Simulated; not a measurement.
# YPd3, PBE with spin-orbit coupling: a self-consistent calculation at fixed positions

Program: an electronic-structure code (development build), plane waves with its own PAW datasets. The cell matches entry 1523569 of the Crystallography Open Database, at 1.015 times its volume per atom.

## Input

Lengths are in Å, energies in eV and positions fractional. Keys for the starting density, mixing and convergence are left out.

```yaml
crystal:
  lattice:
    - [4.081477, 0.0, 0.0]
    - [0.0, 4.081477, 0.0]
    - [0.0, 0.0, 4.081477]
  atoms:
    - { symbol: "Y", position: [0.0, 0.0, 0.0] }
    - { symbol: Pd, position: [0.0, 0.5, 0.5] }
    - { symbol: Pd, position: [0.5, 0.0, 0.5] }
    - { symbol: Pd, position: [0.5, 0.5, 0.0] }
kpoints:
  mp_grid: { grid: [5, 5, 5], shift: [0.0, 0.0, 0.0] }
magnetization:
  noncollinear: true
  spin_orbit: true
scf:
  occupations: { method: fermi_dirac }
hamiltonian:
  pseudopotentials: { kind: paw_fr }
  xc: pbe
basis:
  ecutwfc: 420
```

## Result

- Free energy: -24777.5839 eV per cell, -6194.3960 eV per atom (its zero depends on the PAW datasets)
- Energy extrapolated to zero smearing: -24777.5433 eV per cell
- Valence electrons: 65
- k-points at the start of the run: 10
- Spin: spinor wavefunctions, with every site's spin moment under 0.01 μB

Electrons near each atom are the smooth valence density's integral over a sphere (radii in Å: Y 1.40, Pd 1.40). The spheres may overlap, only waves up to 11 Å⁻¹ are summed, and the values aren't ionic charges.

| Atom | Electrons |
|---|---|
| Y 1 | 9.08 |
| Pd 2 | 17.35 |
| Pd 3 | 17.35 |
| Pd 4 | 17.35 |

Long-wave Fourier components of the smooth valence density, as its integral over the cell times exp(-iG·r), in electrons:

| h k l | d, Å | Re | Im |
|---|---|---|---|
| 0 0 1 | 4.082 | -7.07 | 0.00 |
| 0 1 0 | 4.082 | -7.07 | 0.00 |
| 1 0 0 | 4.082 | -7.07 | 0.00 |
| 0 1 1 | 2.886 | -6.26 | 0.00 |
| 0 1 -1 | 2.886 | -6.26 | 0.00 |
| 1 0 1 | 2.886 | -6.26 | 0.00 |
| 1 0 -1 | 2.886 | -6.26 | 0.00 |
| 1 1 0 | 2.886 | -6.26 | 0.00 |
| 1 -1 0 | 2.886 | -6.26 | 0.00 |
| 1 1 1 | 2.356 | 31.3 | 0.00 |
| 1 1 -1 | 2.356 | 31.3 | 0.00 |
| 1 -1 1 | 2.356 | 31.3 | 0.00 |
| 1 -1 -1 | 2.356 | 31.3 | 0.00 |
| 0 0 2 | 2.041 | 25.8 | 0.00 |

This state isn't known to be the ground state.
